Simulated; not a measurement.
# W2Fe2O8, PBE: a self-consistent calculation at fixed positions

Program: an electronic-structure code (development build), plane waves with its own PAW datasets. The cell is disordered. It was generated, and needn't be a real material.

## Input

Lengths are in Å, energies in eV and positions fractional. Keys for the starting density, mixing and convergence are left out.

```yaml
crystal:
  lattice:
    - [4.82013, 1.090488, -0.519502]
    - [0.46857, 6.004487, 0.528221]
    - [-1.063536, 1.010165, 5.219931]
  atoms:
    - { symbol: W, position: [0.23828, 0.686126, 0.574156] }
    - { symbol: W, position: [0.773065, 0.185291, 0.035489] }
    - { symbol: Fe, position: [0.778384, 0.48066, 0.484817] }
    - { symbol: Fe, position: [0.239862, 0.32375, 0.315385] }
    - { symbol: O, position: [0.242726, 0.258562, 0.816848] }
    - { symbol: O, position: [0.010201, 0.104926, 0.520142] }
    - { symbol: O, position: [0.97857, 0.827693, 0.873368] }
    - { symbol: O, position: [0.631077, 0.850143, 0.527712] }
    - { symbol: O, position: [0.996799, 0.524296, 0.875167] }
    - { symbol: O, position: [0.844113, 0.743187, 0.149979] }
    - { symbol: O, position: [0.469128, 0.85385, 0.176381] }
    - { symbol: O, position: [0.692125, 0.101915, 0.614174] }
kpoints:
  mp_grid: { grid: [4, 4, 4], shift: [0.0, 0.0, 0.0] }
magnetization:
  spin_polarized: false
scf:
  occupations: { method: fermi_dirac }
  lower_state_search: "off"
hamiltonian:
  pseudopotentials: { kind: paw }
  xc: pbe
basis:
  ecutwfc: 420
```

## Result

- Free energy: -34236.1651 eV per cell, -2853.0138 eV per atom (its zero depends on the PAW datasets)
- Energy extrapolated to zero smearing: -34235.9025 eV per cell
- Valence electrons: 108
- k-points at the start of the run: 36
- Spin: not polarised

Electrons near each atom are the smooth valence density's integral over a sphere (radii in Å: W 1.40, Fe 1.40, O 0.95). The spheres may overlap, only waves up to 11 Å⁻¹ are summed, and the values aren't ionic charges.

| Atom | Electrons |
|---|---|
| W 1 | 11.77 |
| W 2 | 11.72 |
| Fe 3 | 15.47 |
| Fe 4 | 15.24 |
| O 5 | 5.38 |
| O 6 | 5.47 |
| O 7 | 5.40 |
| O 8 | 5.39 |
| O 9 | 5.42 |
| O 10 | 5.40 |
| O 11 | 5.31 |
| O 12 | 5.45 |

Long-wave Fourier components of the smooth valence density, as the integral over the cell of the density times exp(-iG·r), in electrons:

| h k l | d, Å | Re | Im |
|---|---|---|---|
| 0 1 0 | 5.430 | -8.65 | -6.68 |
| 0 0 1 | 4.918 | -17.8 | -3.16 |
| 0 1 1 | 4.515 | 5.37 | 0.24 |
| 1 0 0 | 4.468 | 13.4 | 6.79 |
| 1 1 0 | 4.327 | -9.66 | 3.32 |
| 1 0 -1 | 4.088 | 5.90 | -3.64 |
| 1 1 -1 | 3.345 | 4.94 | 1.15 |
| 1 -1 -1 | 3.193 | -5.95 | 8.28 |
| 1 1 1 | 3.159 | -6.22 | 22.1 |
| 0 1 -1 | 3.139 | 15.1 | -3.62 |
| 1 -1 0 | 2.954 | -2.55 | 6.06 |
| 1 0 1 | 2.851 | 1.19 | 6.77 |
| 0 2 1 | 2.833 | 0.67 | 6.19 |
| 1 2 0 | 2.833 | 9.91 | 10.6 |

This state isn't known to be the ground state. Spin polarisation was switched off, and a magnetic state may lie much lower.
